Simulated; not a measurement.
# ZrSe4Ag2Cs2, r2SCAN: a self-consistent calculation at fixed positions

Program: an electronic-structure code (development build), plane waves with its own PAW datasets. The cell is a known structure type with other elements put in, then strained and with its atoms displaced. It was generated, and needn't be a real material.

## Input

Lengths are in Å, energies in eV and positions fractional. Keys for the starting density, mixing and convergence are left out.

```yaml
crystal:
  lattice:
    - [5.950939, 0.01167, -0.063116]
    - [2.961873, -7.143681, -0.177097]
    - [0.063213, -0.125115, -6.238294]
  atoms:
    - { symbol: Zr, position: [0.989531, 0.011639, 0.994593] }
    - { symbol: Se, position: [0.131161, 0.216219, 0.269375] }
    - { symbol: Se, position: [0.867473, 0.778088, 0.241408] }
    - { symbol: Se, position: [0.34973, 0.773789, 0.755349] }
    - { symbol: Se, position: [0.649377, 0.211414, 0.760533] }
    - { symbol: Ag, position: [0.984532, 0.022161, 0.49924] }
    - { symbol: Ag, position: [0.498668, 0.000768, 0.996775] }
    - { symbol: Cs, position: [0.500914, 0.495893, 0.253484] }
    - { symbol: Cs, position: [0.969832, 0.529044, 0.754316] }
kpoints:
  mp_grid: { grid: [3, 3, 3], shift: [0.0, 0.0, 0.0] }
magnetization:
  spin_polarized: false
scf:
  occupations: { method: fermi_dirac }
  lower_state_search: "off"
hamiltonian:
  pseudopotentials: { kind: paw }
  xc: r2scan
basis:
  ecutwfc: 500
```

## Result

- Free energy: -52696.9525 eV per cell, -5855.2169 eV per atom (its zero depends on the PAW datasets)
- Energy extrapolated to zero smearing: -52696.9525 eV per cell
- Valence electrons: 132
- k-points at the start of the run: 14
- Spin: not polarised

Electrons near each atom are the smooth valence density's integral over a sphere (radii in Å: Zr 1.40, Se 1.40, Ag 1.40, Cs 1.40). The spheres may overlap, only waves up to 11 Å⁻¹ are summed, and the values aren't ionic charges.

| Atom | Electrons |
|---|---|
| Zr 1 | 10.02 |
| Se 2 | 15.13 |
| Se 3 | 15.09 |
| Se 4 | 15.06 |
| Se 5 | 15.22 |
| Ag 6 | 18.16 |
| Ag 7 | 18.12 |
| Cs 8 | 6.70 |
| Cs 9 | 6.70 |

Long-wave Fourier components of the smooth valence density, as its integral over the cell times exp(-iG·r), in electrons:

| h k l | d, Å | Re | Im |
|---|---|---|---|
| 0 1 0 | 7.145 | 42.5 | -1.73 |
| 0 0 1 | 6.233 | 10.3 | 0.65 |
| 1 0 0 | 5.502 | 11.5 | 3.30 |
| 1 1 0 | 5.484 | 11.6 | -0.19 |
| 0 1 1 | 4.794 | 7.43 | 4.17 |
| 0 1 -1 | 4.606 | 9.73 | 2.76 |
| 1 1 1 | 4.190 | -22.3 | 25.8 |
| 1 0 1 | 4.132 | -24.0 | -22.2 |
| 1 0 -1 | 4.117 | -22.7 | 24.1 |
| 1 1 -1 | 4.048 | -20.1 | -20.2 |
| 1 -1 0 | 3.727 | 5.59 | 3.23 |
| 1 2 0 | 3.710 | 5.40 | -2.95 |
| 0 2 0 | 3.573 | -2.33 | -9.11 |
| 1 2 1 | 3.253 | -20.5 | 48.0 |

This state isn't known to be the ground state.
